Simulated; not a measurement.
# Lu2O6B2, r2SCAN: a self-consistent calculation at fixed positions

Program: an electronic-structure code (development build), plane waves with its own PAW datasets. The cell is a known structure type with other elements put in, at an estimated volume, with no exact symmetry. It was generated, and needn't be a real material.

## Input

Lengths are in Å, energies in eV and positions fractional. Keys for the starting density, mixing and convergence are left out.

```yaml
crystal:
  lattice:
    - [2.35991054, 4.05403193, 0.09306893]
    - [-2.47701771, 4.12164295, 0.00378545]
    - [-2.3398222, 1.45789396, 5.18071353]
  atoms:
    - { symbol: Lu, position: [0.009757, 0.003517, 0.993329] }
    - { symbol: Lu, position: [0.489312, 0.996331, 0.499883] }
    - { symbol: O, position: [0.989649, 0.771102, 0.747746] }
    - { symbol: O, position: [0.240474, 0.220377, 0.754194] }
    - { symbol: O, position: [0.520153, 0.499093, 0.752511] }
    - { symbol: O, position: [0.016776, 0.230274, 0.252317] }
    - { symbol: O, position: [0.758883, 0.754905, 0.261788] }
    - { symbol: O, position: [0.485793, 0.490546, 0.241993] }
    - { symbol: B, position: [0.258606, 0.500906, 0.73404] }
    - { symbol: B, position: [0.733789, 0.511779, 0.244321] }
kpoints:
  mp_grid: { grid: [5, 5, 4], shift: [0.5, 0.5, 0.5] }
magnetization:
  spin_polarized: false
scf:
  occupations: { method: fermi_dirac }
  lower_state_search: "off"
hamiltonian:
  pseudopotentials: { kind: paw }
  xc: r2scan
basis:
  ecutwfc: 500
```

## Result

- Free energy: -33227.3228 eV per cell, -3322.7323 eV per atom (its zero depends on the PAW datasets)
- Energy extrapolated to zero smearing: -33227.3228 eV per cell
- Valence electrons: 92
- k-points at the start of the run: 50
- Spin: not polarised

Electrons near each atom are the smooth valence density's integral over a sphere (radii in Å: Lu 1.40, O 0.95, B 1.15). The spheres may overlap, only waves up to 11 Å⁻¹ are summed, and the values aren't ionic charges.

| Atom | Electrons |
|---|---|
| Lu 1 | 23.23 |
| Lu 2 | 23.15 |
| O 3 | 6.00 |
| O 4 | 6.06 |
| O 5 | 6.13 |
| O 6 | 6.01 |
| O 7 | 6.08 |
| O 8 | 6.13 |
| B 9 | 6.40 |
| B 10 | 6.81 |

Long-wave Fourier components of the smooth valence density, as the integral over the cell of the density times exp(-iG·r), in electrons:

| h k l | d, Å | Re | Im |
|---|---|---|---|
| 0 0 1 | 5.205 | -0.20 | 0.85 |
| 0 1 1 | 4.047 | -0.47 | 0.24 |
| 1 0 0 | 4.017 | 0.44 | -2.54 |
| 1 1 0 | 3.929 | 0.68 | -4.10 |
| 0 1 0 | 3.740 | 27.4 | -0.11 |
| 1 1 1 | 3.657 | 28.3 | 1.18 |
| 1 0 -1 | 3.571 | 26.0 | -1.16 |
| 1 0 1 | 2.895 | 42.7 | 0.57 |
| 0 1 2 | 2.835 | 42.0 | 2.23 |
| 1 1 -1 | 2.789 | 41.5 | -1.10 |
| 0 0 2 | 2.603 | 4.70 | 1.63 |
| 0 1 -1 | 2.534 | -0.08 | -2.42 |
| 1 1 2 | 2.511 | -0.07 | -1.93 |
| 1 0 -2 | 2.435 | 0.06 | -3.47 |

This state isn't known to be the ground state.
